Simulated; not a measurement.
# Li4Ga4S8, r2SCAN: a self-consistent calculation at fixed positions

Program: an electronic-structure code (development build), plane waves with its own PAW datasets. The cell is a known structure type with other elements put in, at an estimated volume, with no exact symmetry. It was generated, and needn't be a real material.

## Input

Lengths are in Å, energies in eV and positions fractional. Keys for the starting density, mixing and convergence are left out.

```yaml
crystal:
  lattice:
    - [6.54274836, -0.03733439, 0.05665737]
    - [-0.04508393, 7.82661334, 0.04248396]
    - [0.05421555, 0.03366562, 6.2360336]
  atoms:
    - { symbol: Li, position: [0.419633, 0.129932, 0.112825] }
    - { symbol: Li, position: [0.594076, 0.858126, 0.62668] }
    - { symbol: Li, position: [0.0915, 0.63446, 0.625752] }
    - { symbol: Li, position: [0.908791, 0.352537, 0.126575] }
    - { symbol: Ga, position: [0.076812, 0.124472, 0.606156] }
    - { symbol: Ga, position: [0.92394, 0.876047, 0.133179] }
    - { symbol: Ga, position: [0.434151, 0.628973, 0.123079] }
    - { symbol: Ga, position: [0.579761, 0.363283, 0.626059] }
    - { symbol: S, position: [0.096008, 0.637966, 0.995359] }
    - { symbol: S, position: [0.911504, 0.353722, 0.515178] }
    - { symbol: S, position: [0.405114, 0.13009, 0.511758] }
    - { symbol: S, position: [0.589979, 0.865205, 0.004772] }
    - { symbol: S, position: [0.066605, 0.126301, 0.995945] }
    - { symbol: S, position: [0.939134, 0.884625, 0.498263] }
    - { symbol: S, position: [0.440242, 0.620042, 0.491616] }
    - { symbol: S, position: [0.575385, 0.38636, 0.004131] }
kpoints:
  mp_grid: { grid: [3, 3, 3], shift: [0.0, 0.0, 0.0] }
magnetization:
  spin_polarized: false
scf:
  occupations: { method: fermi_dirac }
  lower_state_search: "off"
hamiltonian:
  pseudopotentials: { kind: paw }
  xc: r2scan
basis:
  ecutwfc: 500
```

## Result

- Free energy: -23246.6639 eV per cell, -1452.9165 eV per atom (its zero depends on the PAW datasets)
- Energy extrapolated to zero smearing: -23246.6639 eV per cell
- Valence electrons: 112
- k-points at the start of the run: 14
- Spin: not polarised

Electrons near each atom are the smooth valence density's integral over a sphere (radii in Å: Li 1.40, Ga 1.40, S 1.32). The spheres may overlap, only waves up to 11 Å⁻¹ are summed, and the values aren't ionic charges.

| Atom | Electrons |
|---|---|
| Li 1 | 2.90 |
| Li 2 | 2.99 |
| Li 3 | 2.94 |
| Li 4 | 3.03 |
| Ga 5 | 12.46 |
| Ga 6 | 12.19 |
| Ga 7 | 12.32 |
| Ga 8 | 12.20 |
| S 9 | 5.38 |
| S 10 | 5.49 |
| S 11 | 5.46 |
| S 12 | 5.46 |
| S 13 | 5.42 |
| S 14 | 5.51 |
| S 15 | 5.42 |
| S 16 | 5.45 |

Long-wave Fourier components of the smooth valence density, as the integral over the cell of the density times exp(-iG·r), in electrons:

| h k l | d, Å | Re | Im |
|---|---|---|---|
| 0 1 0 | 7.826 | 1.38 | -0.60 |
| 1 0 0 | 6.542 | -0.14 | 0.97 |
| 0 0 1 | 6.235 | -0.92 | -0.61 |
| 1 -1 0 | 5.048 | 23.9 | 0.32 |
| 1 1 0 | 4.991 | 24.7 | -1.51 |
| 0 1 1 | 4.903 | 16.1 | 18.2 |
| 0 1 -1 | 4.851 | -19.2 | 19.7 |
| 1 0 1 | 4.553 | -1.38 | 0.29 |
| 1 0 -1 | 4.474 | -2.03 | 1.12 |
| 1 -1 1 | 3.936 | 7.35 | 5.63 |
| 1 1 1 | 3.935 | 5.59 | 6.75 |
| 0 2 0 | 3.913 | -4.40 | -0.37 |
| 1 -1 -1 | 3.911 | -8.84 | 10.5 |
| 1 1 -1 | 3.858 | -6.45 | 8.53 |

This state isn't known to be the ground state.
